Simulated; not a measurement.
# Fe2Ti2O6, PBE +U: a self-consistent calculation at fixed positions

Program: an electronic-structure code (development build), plane waves with its own PAW datasets. The cell matches entry 9000907 of the Crystallography Open Database, at 0.985 times its volume per atom.

## Input

Lengths are in Å, energies in eV and positions fractional. Keys for the starting density, mixing and convergence are left out.

```yaml
crystal:
  lattice:
    - [2.54127088, 1.46720085, 4.68609753]
    - [-2.54127088, 1.46720085, 4.68609753]
    - [0.0, -2.93441165, 4.68609753]
  atoms:
    - { symbol: Fe, position: [0.35605, 0.35605, 0.35605], spin: 4.0 }
    - { symbol: Fe, position: [0.64395, 0.64395, 0.64395], spin: 4.0 }
    - { symbol: Ti, position: [0.14676, 0.14676, 0.14676], spin: 1.0 }
    - { symbol: Ti, position: [0.85324, 0.85324, 0.85324], spin: 1.0 }
    - { symbol: O, position: [0.56275, 0.95115, 0.22047] }
    - { symbol: O, position: [0.22047, 0.56275, 0.95115] }
    - { symbol: O, position: [0.95115, 0.22047, 0.56275] }
    - { symbol: O, position: [0.43725, 0.04885, 0.77953] }
    - { symbol: O, position: [0.77953, 0.43725, 0.04885] }
    - { symbol: O, position: [0.04885, 0.77953, 0.43725] }
kpoints:
  mp_grid: { grid: [4, 4, 4], shift: [0.5, 0.5, 0.5] }
magnetization:
  spin_polarized: true
scf:
  occupations: { method: fermi_dirac }
  lower_state_search: "off"
hamiltonian:
  pseudopotentials: { kind: paw }
  xc: pbe
  hubbard:
    projectors: all-electron-ortho-atomic
    sites:
      - { l: d, u_eff: 1.46, site: 0 }
      - { l: d, u_eff: 1.46, site: 1 }
      - { l: d, u_eff: 1.79, site: 2 }
      - { l: d, u_eff: 1.79, site: 3 }
basis:
  ecutwfc: 420
```

## Result

- Free energy: -17367.7898 eV per cell, -1736.7790 eV per atom (its zero depends on the PAW datasets)
- Energy extrapolated to zero smearing: -17367.7838 eV per cell
- Valence electrons: 92
- k-points at the start of the run: 32 (the crystal's symmetry wasn't imposed)
- Spin: collinear
- Total spin moment of the cell: about 8.0 μB

Electrons near each atom are the smooth valence density's integral over a sphere (radii in Å: Fe 1.40, Ti 1.40, O 0.95). The spheres may overlap, only waves up to 11 Å⁻¹ are summed, and the values aren't ionic charges. The spin moments are the program's own, from other spheres that don't overlap.

| Atom | Electrons | Spin moment, μB |
|---|---|---|
| Fe 1 | 15.42 | 3.35 |
| Fe 2 | 15.42 | 3.36 |
| Ti 3 | 12.07 | 0.07 |
| Ti 4 | 12.07 | 0.07 |
| O 5 | 5.77 | 0.06 |
| O 6 | 5.77 | 0.06 |
| O 7 | 5.77 | 0.07 |
| O 8 | 5.77 | 0.07 |
| O 9 | 5.77 | 0.06 |
| O 10 | 5.77 | 0.06 |

Long-wave Fourier components of the smooth valence density, as its integral over the cell times exp(-iG·r), in electrons:

| h k l | d, Å | Re | Im |
|---|---|---|---|
| 1 1 1 | 4.686 | 4.15 | 0.00 |
| 0 0 1 | 4.200 | -3.21 | -0.01 |
| 1 0 0 | 4.200 | -3.23 | -0.03 |
| 0 1 0 | 4.200 | -3.25 | 0.04 |
| 1 0 1 | 3.731 | -13.5 | 0.06 |
| 0 1 1 | 3.731 | -13.5 | -0.04 |
| 1 1 0 | 3.731 | -13.5 | -0.01 |
| 1 1 2 | 2.747 | -28.1 | -0.02 |
| 2 1 1 | 2.747 | -28.2 | -0.06 |
| 1 2 1 | 2.747 | -28.2 | 0.06 |
| 0 1 -1 | 2.541 | 21.4 | 0.00 |
| 1 0 -1 | 2.541 | 21.4 | 0.00 |
| 1 -1 0 | 2.541 | 21.5 | 0.01 |
| 2 1 2 | 2.369 | 1.35 | 0.16 |

This state isn't known to be the ground state.
